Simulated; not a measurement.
# O6Ba2MoMn, a composed functional: a self-consistent calculation at fixed positions

Program: an electronic-structure code (development build), plane waves with its own PAW datasets. The cell is strained, with displaced atoms. It was generated, and needn't be a real material.

## Input

Lengths are in Å, energies in eV and positions fractional. Keys for the starting density, mixing and convergence are left out.

```yaml
crystal:
  lattice:
    - [-0.07693, 4.164999, 4.145291]
    - [3.977039, 0.045911, 4.02245]
    - [4.025138, 4.090257, -0.002188]
  atoms:
    - { symbol: O, position: [0.747874, 0.250885, 0.274914] }
    - { symbol: O, position: [0.246978, 0.751238, 0.262342] }
    - { symbol: O, position: [0.264243, 0.744046, 0.724056] }
    - { symbol: O, position: [0.758805, 0.269448, 0.715433] }
    - { symbol: O, position: [0.262881, 0.251215, 0.74266] }
    - { symbol: O, position: [0.729978, 0.730344, 0.268463] }
    - { symbol: Ba, position: [0.235703, 0.242779, 0.255987] }
    - { symbol: Ba, position: [0.755901, 0.752914, 0.758594] }
    - { symbol: Mo, position: [0.507596, 0.487614, 0.501897] }
    - { symbol: Mn, position: [0.016196, 0.991448, 0.990559] }
kpoints:
  mp_grid: { grid: [4, 4, 4], shift: [0.0, 0.0, 0.0] }
magnetization:
  spin_polarized: false
scf:
  occupations: { method: fermi_dirac }
  lower_state_search: "off"
hamiltonian:
  pseudopotentials: { kind: paw }
  xc: { exchange: r2scan, correlation: pbe }
basis:
  ecutwfc: 500
```

## Result

- Free energy: -24218.7223 eV per cell, -2421.8722 eV per atom (its zero depends on the PAW datasets)
- Energy extrapolated to zero smearing: -24218.6244 eV per cell
- Valence electrons: 85
- k-points at the start of the run: 36
- Spin: not polarised

Electrons near each atom are the smooth valence density's integral over a sphere (radii in Å: O 0.95, Ba 1.40, Mo 1.40, Mn 1.40). The spheres may overlap, only waves up to 11 Å⁻¹ are summed, and the values aren't ionic charges.

| Atom | Electrons |
|---|---|
| O 1 | 5.77 |
| O 2 | 5.71 |
| O 3 | 5.75 |
| O 4 | 5.75 |
| O 5 | 5.74 |
| O 6 | 5.75 |
| Ba 7 | 7.39 |
| Ba 8 | 7.39 |
| Mo 9 | 13.60 |
| Mn 10 | 14.39 |

Long-wave Fourier components of the smooth valence density, as its integral over the cell times exp(-iG·r), in electrons:

| h k l | d, Å | Re | Im |
|---|---|---|---|
| 1 0 0 | 4.812 | 1.57 | -0.82 |
| 0 0 1 | 4.697 | -1.98 | 0.75 |
| 1 1 1 | 4.692 | -2.05 | -0.06 |
| 0 1 0 | 4.623 | 1.02 | -0.09 |
| 1 0 1 | 4.103 | 21.3 | -1.91 |
| 1 1 0 | 4.082 | 21.4 | -2.65 |
| 0 1 1 | 4.038 | 21.3 | 2.41 |
| 2 1 1 | 2.937 | 15.1 | -1.86 |
| 1 0 -1 | 2.916 | 15.0 | -2.36 |
| 1 -1 0 | 2.887 | 14.6 | -2.65 |
| 1 1 2 | 2.869 | 15.1 | 0.17 |
| 0 1 -1 | 2.853 | 14.7 | 1.41 |
| 1 2 1 | 2.828 | 14.4 | -0.18 |
| 2 1 0 | 2.503 | 4.79 | -1.15 |

This state isn't known to be the ground state.
